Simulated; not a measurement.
# GeBr2, r2SCAN: a self-consistent calculation at fixed positions

Program: an electronic-structure code (development build), plane waves with its own PAW datasets. The cell is a known structure type with other elements put in, then strained and with its atoms displaced. It was generated, and needn't be a real material.

## Input

Lengths are in Å, energies in eV and positions fractional. Keys for the starting density, mixing and convergence are left out.

```yaml
crystal:
  lattice:
    - [3.875364, 0.090723, -0.048939]
    - [-1.859113, 3.30697, 0.111373]
    - [-0.080408, 0.164876, 6.056914]
  atoms:
    - { symbol: Ge, position: [0.051958, 0.959917, 0.995356] }
    - { symbol: Br, position: [0.265134, 0.647123, 0.214255] }
    - { symbol: Br, position: [0.625468, 0.399961, 0.789953] }
kpoints:
  mp_grid: { grid: [5, 5, 3], shift: [0.0, 0.5, 0.5] }
magnetization:
  spin_polarized: false
scf:
  occupations: { method: fermi_dirac, width: 0.0603 }
  lower_state_search: "off"
hamiltonian:
  pseudopotentials: { kind: paw }
  xc: r2scan
basis:
  ecutwfc: 500
```

## Result

- Free energy: -9888.3770 eV per cell, -3296.1257 eV per atom (its zero depends on the PAW datasets)
- Energy extrapolated to zero smearing: -9888.3770 eV per cell
- Valence electrons: 28
- k-points at the start of the run: 38
- Spin: not polarised

Electrons near each atom are the smooth valence density's integral over a sphere (radii in Å: Ge 1.40, Br 1.40). The spheres may overlap, only waves up to 11 Å⁻¹ are summed, and the values aren't ionic charges.

| Atom | Electrons |
|---|---|
| Ge 1 | 13.27 |
| Br 2 | 6.35 |
| Br 3 | 6.27 |

Long-wave Fourier components of the smooth valence density, as its integral over the cell times exp(-iG·r), in electrons:

| h k l | d, Å | Re | Im |
|---|---|---|---|
| 0 0 1 | 6.049 | 15.1 | 0.34 |
| 1 0 0 | 3.423 | 6.93 | -4.21 |
| 0 1 0 | 3.346 | 5.06 | 3.20 |
| 1 -1 0 | 3.283 | 6.48 | -6.40 |
| 0 0 2 | 3.025 | 4.57 | 0.69 |
| 0 1 1 | 2.997 | 12.2 | 2.10 |
| 1 0 1 | 2.983 | 3.96 | -4.60 |
| 1 0 -1 | 2.975 | 13.1 | -1.69 |
| 1 -1 -1 | 2.948 | 3.12 | -8.04 |
| 0 1 -1 | 2.863 | 4.73 | 2.66 |
| 1 -1 1 | 2.827 | 11.7 | -2.69 |
| 0 1 2 | 2.307 | 10.7 | 1.97 |
| 1 -1 -2 | 2.282 | 6.19 | -5.03 |
| 1 0 2 | 2.270 | 7.64 | -2.15 |

This state isn't known to be the ground state.
